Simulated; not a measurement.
# C2NSH7, PBE0: a self-consistent calculation at fixed positions

Program: an electronic-structure code (development build), plane waves with its own PAW datasets. The system is an isolated atom, molecule or cluster in a periodic box.

## Input

Lengths are in Å, energies in eV and positions fractional. Keys for the starting density, mixing and convergence are left out.

```yaml
crystal:
  lattice:
    - [12.010896, 0.0, 0.0]
    - [0.0, 11.56181, 0.0]
    - [0.0, 0.0, 12.294426]
  atoms:
    - { symbol: C, position: [0.477992271, 0.431387312, 0.443301672] }
    - { symbol: C, position: [0.431649324, 0.553864941, 0.445973823] }
    - { symbol: "N", position: [0.592231984, 0.431260674, 0.489367924] }
    - { symbol: S, position: [0.584687737, 0.446120674, 0.637067658] }
    - { symbol: H, position: [0.419320597, 0.38575549, 0.491492875] }
    - { symbol: H, position: [0.477884535, 0.402451103, 0.362768598] }
    - { symbol: H, position: [0.399831782, 0.572445906, 0.523397106] }
    - { symbol: H, position: [0.371332123, 0.567084175, 0.386697169] }
    - { symbol: H, position: [0.500200342, 0.61424451, 0.433096829] }
    - { symbol: H, position: [0.628667877, 0.498727958, 0.466939201] }
    - { symbol: H, position: [0.544714467, 0.553643903, 0.637231402] }
kpoints:
  mp_grid: { grid: [1, 1, 1], shift: [0, 0, 0] }
magnetization:
  spin_polarized: false
scf:
  occupations: { method: fermi_dirac, width: 0.0412 }
hamiltonian:
  pseudopotentials: { kind: paw }
  xc: pbe0
basis:
  ecutwfc: 420
```

## Result

- Free energy: -1900.4381 eV per cell, -172.7671 eV per atom (its zero depends on the PAW datasets)
- Valence electrons: 26
- k-points at the start of the run: 1
- Spin: not polarised

Electrons near each atom are the smooth valence density's integral over a sphere (radii in Å: C 1.06, N 1.02, S 1.32, H 0.66). The spheres may overlap, only waves up to 11 Å⁻¹ are summed, and the values aren't ionic charges.

| Atom | Electrons |
|---|---|
| C 1 | 4.79 |
| C 2 | 4.77 |
| N 3 | 5.36 |
| S 4 | 5.61 |
| H 5 | 0.92 |
| H 6 | 0.95 |
| H 7 | 0.94 |
| H 8 | 0.95 |
| H 9 | 0.89 |
| H 10 | 1.14 |
| H 11 | 0.79 |

Long-wave Fourier components of the smooth valence density, as its integral over the cell times exp(-iG·r), in electrons:

| h k l | d, Å | Re | Im |
|---|---|---|---|
| 0 0 1 | 12.294 | -21.6 | 0.30 |
| 1 0 0 | 12.011 | -22.1 | 2.59 |
| 0 1 0 | 11.562 | -22.7 | -3.83 |
| 1 0 1 | 8.591 | 15.3 | -1.68 |
| 1 0 -1 | 8.591 | 21.6 | -1.75 |
| 0 1 1 | 8.422 | 19.8 | 2.64 |
| 0 1 -1 | 8.422 | 18.0 | 3.48 |
| 1 1 0 | 8.330 | 21.8 | 0.88 |
| 1 -1 0 | 8.330 | 16.8 | -5.67 |
| 1 1 1 | 6.896 | -16.0 | -0.59 |
| 1 1 -1 | 6.896 | -20.4 | -1.45 |
| 1 -1 1 | 6.896 | -10.6 | 4.01 |
| 1 -1 -1 | 6.896 | -17.5 | 4.43 |
| 0 0 2 | 6.147 | 12.2 | 1.99 |

This state isn't known to be the ground state.
